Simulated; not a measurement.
# Zr3In3Tl3, a composed functional: a self-consistent calculation at fixed positions

Program: an electronic-structure code (development build), plane waves with its own PAW datasets. The cell is a known structure type with other elements put in, at an estimated volume. It was generated, and needn't be a real material.

## Input

Lengths are in Å, energies in eV and positions fractional. Keys for the starting density, mixing and convergence are left out.

```yaml
crystal:
  lattice:
    - [3.787447, 6.560051, 0.0]
    - [-3.787447, 6.560051, 0.0]
    - [0.0, 0.0, 3.953528]
  atoms:
    - { symbol: Zr, position: [0.59278, 0.40722, 0.5] }
    - { symbol: Zr, position: [0.40722, 0.0, 0.5] }
    - { symbol: Zr, position: [0.0, 0.59278, 0.5] }
    - { symbol: In, position: [0.2555, 0.7445, 0.0] }
    - { symbol: In, position: [0.7445, 0.0, 0.0] }
    - { symbol: In, position: [0.0, 0.2555, 0.0] }
    - { symbol: Tl, position: [0.0, 0.0, 0.5] }
    - { symbol: Tl, position: [0.3333, 0.3334, 0.0] }
    - { symbol: Tl, position: [0.6667, 0.6666, 0.0] }
kpoints:
  mp_grid: { grid: [2, 2, 3], shift: [0, 0, 0] }
magnetization:
  spin_polarized: false
scf:
  occupations: { method: fermi_dirac }
hamiltonian:
  pseudopotentials: { kind: paw }
  xc: { exchange: pbesol, correlation: pbesol, exx: { coeff: 0.091 } }
basis:
  ecutwfc: 420
```

## Result

The hybrid ran on the mesh above. Its free energy and density were then corrected to a 3×3×5 mesh, by adding the change that a PBEsol run showed between the two meshes.

- Free energy: -62938.6237 eV per cell, -6993.1804 eV per atom (its zero depends on the PAW datasets)
- Valence electrons: 114
- k-points at the start of the run: 6
- Spin: not polarised

Electrons near each atom are the smooth valence density's integral over a sphere (radii in Å: Zr 1.40, In 1.40, Tl 1.40). The spheres may overlap, only waves up to 11 Å⁻¹ are summed, and the values aren't ionic charges.

| Atom | Electrons |
|---|---|
| Zr 1 | 9.92 |
| Zr 2 | 9.92 |
| Zr 3 | 9.92 |
| In 4 | 11.63 |
| In 5 | 11.63 |
| In 6 | 11.63 |
| Tl 7 | 11.72 |
| Tl 8 | 11.62 |
| Tl 9 | 11.62 |

Long-wave Fourier components of the smooth valence density, as its integral over the cell times exp(-iG·r), in electrons:

| h k l | d, Å | Re | Im |
|---|---|---|---|
| 1 1 0 | 6.560 | 3.76 | 0.00 |
| 1 0 0 | 6.560 | 3.76 | 0.00 |
| 0 1 0 | 6.560 | 3.75 | 0.00 |
| 0 0 1 | 3.954 | 13.6 | 0.00 |
| 2 1 0 | 3.787 | 6.64 | -3.66 |
| 1 2 0 | 3.787 | 6.64 | 3.66 |
| 1 -1 0 | 3.787 | 6.64 | 3.66 |
| 1 0 1 | 3.386 | -3.35 | 0.00 |
| 1 0 -1 | 3.386 | -3.35 | 0.00 |
| 1 1 1 | 3.386 | -3.35 | 0.00 |
| 1 1 -1 | 3.386 | -3.35 | 0.00 |
| 0 1 1 | 3.386 | -3.36 | 0.00 |
| 0 1 -1 | 3.386 | -3.36 | 0.00 |
| 2 2 0 | 3.280 | 3.46 | 0.00 |

This state isn't known to be the ground state.
